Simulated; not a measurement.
# Te2Li2Hf2, r2SCAN: a self-consistent calculation at fixed positions

Program: an electronic-structure code (development build), plane waves with its own PAW datasets. The cell is a known structure type with other elements put in, at an estimated volume. It was generated, and needn't be a real material.

## Input

Lengths are in Å, energies in eV and positions fractional. Keys for the starting density, mixing and convergence are left out.

```yaml
crystal:
  lattice:
    - [4.087241, 0.0, 0.0]
    - [0.0, 4.087241, 0.0]
    - [0.0, 0.0, 7.641673]
  atoms:
    - { symbol: Te, position: [0.0, 0.5, 0.635] }
    - { symbol: Te, position: [0.5, 0.0, 0.365] }
    - { symbol: Li, position: [0.0, 0.5, 0.17] }
    - { symbol: Li, position: [0.5, 0.0, 0.83] }
    - { symbol: Hf, position: [0.0, 0.0, 0.0] }
    - { symbol: Hf, position: [0.5, 0.5, 0.0] }
kpoints:
  mp_grid: { grid: [5, 5, 3], shift: [0.5, 0.5, 0.5] }
magnetization:
  spin_polarized: false
scf:
  occupations: { method: fermi_dirac }
  lower_state_search: "off"
hamiltonian:
  pseudopotentials: { kind: paw }
  xc: r2scan
basis:
  ecutwfc: 500
```

## Result

- Free energy: -45862.9771 eV per cell, -7643.8295 eV per atom (its zero depends on the PAW datasets)
- Energy extrapolated to zero smearing: -45862.9366 eV per cell
- Valence electrons: 90
- k-points at the start of the run: 12
- Spin: not polarised

Electrons near each atom are the smooth valence density's integral over a sphere (radii in Å: Te 1.40, Li 1.40, Hf 1.40). The spheres may overlap, only waves up to 11 Å⁻¹ are summed, and the values aren't ionic charges.

| Atom | Electrons |
|---|---|
| Te 1 | 13.99 |
| Te 2 | 13.99 |
| Li 3 | 3.43 |
| Li 4 | 3.43 |
| Hf 5 | 24.22 |
| Hf 6 | 24.22 |

Long-wave Fourier components of the smooth valence density, as its integral over the cell times exp(-iG·r), in electrons:

| h k l | d, Å | Re | Im |
|---|---|---|---|
| 0 0 1 | 7.642 | 31.7 | 0.00 |
| 0 0 2 | 3.821 | 35.0 | 0.00 |
| 0 1 1 | 3.604 | 0.00 | -12.7 |
| 0 1 -1 | 3.604 | 0.00 | 12.7 |
| 1 0 1 | 3.604 | 0.00 | 12.7 |
| 1 0 -1 | 3.604 | 0.00 | -12.7 |
| 1 1 0 | 2.890 | 12.0 | 0.00 |
| 1 -1 0 | 2.890 | 12.0 | 0.00 |
| 0 1 2 | 2.791 | 0.00 | 20.5 |
| 0 1 -2 | 2.791 | 0.00 | -20.5 |
| 1 0 2 | 2.791 | 0.00 | -20.5 |
| 1 0 -2 | 2.791 | 0.00 | 20.5 |
| 1 1 1 | 2.703 | 41.6 | 0.00 |
| 1 1 -1 | 2.703 | 41.6 | 0.00 |

This state isn't known to be the ground state.
